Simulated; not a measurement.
# Tb2Ru2As2O2, PBE +U: a self-consistent calculation at fixed positions

Program: an electronic-structure code (development build), plane waves with its own PAW datasets. The cell matches entry 4329930 of the Crystallography Open Database, at 0.975 times its volume per atom.

## Input

Lengths are in Å, energies in eV and positions fractional. Keys for the starting density, mixing and convergence are left out.

```yaml
crystal:
  lattice:
    - [3.991555, 0.0, 0.0]
    - [0.0, 3.991555, 0.0]
    - [0.0, 0.0, 8.00316]
  atoms:
    - { symbol: Tb, position: [0.25, 0.25, 0.13338], spin: 6.0 }
    - { symbol: Tb, position: [0.75, 0.75, 0.86662], spin: 6.0 }
    - { symbol: Ru, position: [0.75, 0.25, 0.5], spin: 2.0 }
    - { symbol: Ru, position: [0.25, 0.75, 0.5], spin: 2.0 }
    - { symbol: As, position: [0.25, 0.25, 0.6664] }
    - { symbol: As, position: [0.75, 0.75, 0.3336] }
    - { symbol: O, position: [0.75, 0.25, 0.0] }
    - { symbol: O, position: [0.25, 0.75, 0.0] }
kpoints:
  mp_grid: { grid: [5, 5, 3], shift: [0.0, 0.0, 0.5] }
magnetization:
  spin_polarized: true
  magnetic_field: 20.67
scf:
  occupations: { method: fermi_dirac, width: 0.0351 }
hamiltonian:
  pseudopotentials: { kind: paw }
  xc: pbe
  hubbard:
    projectors: atomic
    sites:
      - { species: Ru, l: d, u_eff: 2.07 }
      - { species: Tb, l: f, u_eff: 6.12 }
basis:
  ecutwfc: 420
```

## Result

- Free energy: -42497.8270 eV per cell, -5312.2284 eV per atom (its zero depends on the PAW datasets)
- Energy extrapolated to zero smearing: -42497.8213 eV per cell
- Valence electrons: 112
- k-points at the start of the run: 38 (the crystal's symmetry wasn't imposed)
- Spin: collinear
- Total spin moment of the cell: about 12.1 μB

Electrons near each atom are the smooth valence density's integral over a sphere (radii in Å: Tb 1.40, Ru 1.40, As 1.40, O 0.95). The spheres may overlap, only waves up to 11 Å⁻¹ are summed, and the values aren't ionic charges. The spin moments are the program's own, from other spheres that don't overlap.

| Atom | Electrons | Spin moment, μB |
|---|---|---|
| Tb 1 | 16.81 | 5.89 |
| Tb 2 | 16.81 | 5.89 |
| Ru 3 | 15.55 | 0.01 |
| Ru 4 | 15.55 | 0.01 |
| As 5 | 14.60 | 0.00 |
| As 6 | 14.60 | 0.00 |
| O 7 | 5.75 | -0.03 |
| O 8 | 5.75 | -0.03 |

Long-wave Fourier components of the smooth valence density, as the integral over the cell of the density times exp(-iG·r), in electrons:

| h k l | d, Å | Re | Im |
|---|---|---|---|
| 0 0 1 | 8.003 | -8.98 | 0.00 |
| 0 0 2 | 4.002 | 19.7 | 0.00 |
| 0 1 1 | 3.572 | 0.03 | 0.00 |
| 0 1 -1 | 3.572 | -0.03 | 0.00 |
| 1 0 1 | 3.572 | 0.03 | 0.00 |
| 1 0 -1 | 3.572 | -0.03 | 0.00 |
| 0 1 2 | 2.826 | -38.5 | 0.00 |
| 0 1 -2 | 2.826 | 38.5 | 0.00 |
| 1 0 2 | 2.826 | -38.5 | 0.00 |
| 1 0 -2 | 2.826 | 38.5 | 0.00 |
| 1 1 0 | 2.822 | -14.1 | 0.00 |
| 1 -1 0 | 2.822 | 14.1 | 0.00 |
| 0 0 3 | 2.668 | -7.19 | 0.00 |
| 1 1 1 | 2.662 | -13.5 | 0.00 |

This state isn't known to be the ground state. An open f shell has many self-consistent states, and a run often ends in a higher one.
